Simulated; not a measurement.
# ThTi2O6, PBE: a self-consistent calculation at fixed positions

Program: an electronic-structure code (development build), plane waves with its own PAW datasets. The cell is strained, with displaced atoms. It was generated, and needn't be a real material.

## Input

Lengths are in Å, energies in eV and positions fractional. Keys for the starting density, mixing and convergence are left out.

```yaml
crystal:
  lattice:
    - [-0.031331, 3.875244, 0.024779]
    - [5.079418, -1.977838, -0.069562]
    - [-1.509854, 1.910129, -6.194282]
  atoms:
    - { symbol: Th, position: [0.985882, 0.993352, 0.999018] }
    - { symbol: Ti, position: [0.820685, 0.253876, 0.595264] }
    - { symbol: Ti, position: [0.172477, 0.74759, 0.402368] }
    - { symbol: O, position: [0.972943, 0.646253, 0.680648] }
    - { symbol: O, position: [0.026828, 0.351065, 0.312864] }
    - { symbol: O, position: [0.665866, 0.199419, 0.881551] }
    - { symbol: O, position: [0.353029, 0.809438, 0.112151] }
    - { symbol: O, position: [0.285669, 0.153624, 0.593215] }
    - { symbol: O, position: [0.721001, 0.840109, 0.405578] }
kpoints:
  mp_grid: { grid: [5, 4, 3], shift: [0.5, 0.0, 0.5] }
magnetization:
  spin_polarized: false
scf:
  occupations: { method: fermi_dirac }
  lower_state_search: "off"
hamiltonian:
  pseudopotentials: { kind: paw }
  xc: pbe
basis:
  ecutwfc: 420
```

## Result

- Free energy: -21652.5598 eV per cell, -2405.8400 eV per atom (its zero depends on the PAW datasets)
- Energy extrapolated to zero smearing: -21652.5598 eV per cell
- Valence electrons: 72
- k-points at the start of the run: 31
- Spin: not polarised

Electrons near each atom are the smooth valence density's integral over a sphere (radii in Å: Th 1.40, Ti 1.40, O 0.95). The spheres may overlap, only waves up to 11 Å⁻¹ are summed, and the values aren't ionic charges.

| Atom | Electrons |
|---|---|
| Th 1 | 8.58 |
| Ti 2 | 11.74 |
| Ti 3 | 11.69 |
| O 4 | 5.74 |
| O 5 | 5.73 |
| O 6 | 5.72 |
| O 7 | 5.74 |
| O 8 | 5.71 |
| O 9 | 5.71 |

Long-wave Fourier components of the smooth valence density, as its integral over the cell times exp(-iG·r), in electrons:

| h k l | d, Å | Re | Im |
|---|---|---|---|
| 0 0 1 | 6.223 | -13.5 | -0.03 |
| 0 1 0 | 4.936 | 10.3 | 0.25 |
| 0 1 -1 | 4.371 | -6.62 | 0.26 |
| 1 -1 1 | 3.552 | 15.4 | 0.80 |
| 1 0 0 | 3.532 | 14.4 | 0.99 |
| 0 1 1 | 3.505 | 18.2 | 0.07 |
| 1 -1 0 | 3.420 | -16.4 | -0.08 |
| 1 0 1 | 3.362 | -16.7 | 0.20 |
| 0 0 2 | 3.111 | 7.69 | -0.06 |
| 0 1 -2 | 2.945 | 15.9 | 0.57 |
| 1 0 -1 | 2.846 | 1.17 | 0.33 |
| 1 -1 2 | 2.832 | -0.74 | 0.28 |
| 1 -1 -1 | 2.641 | -4.96 | 1.27 |
| 1 0 2 | 2.596 | -4.24 | 0.82 |

This state isn't known to be the ground state.
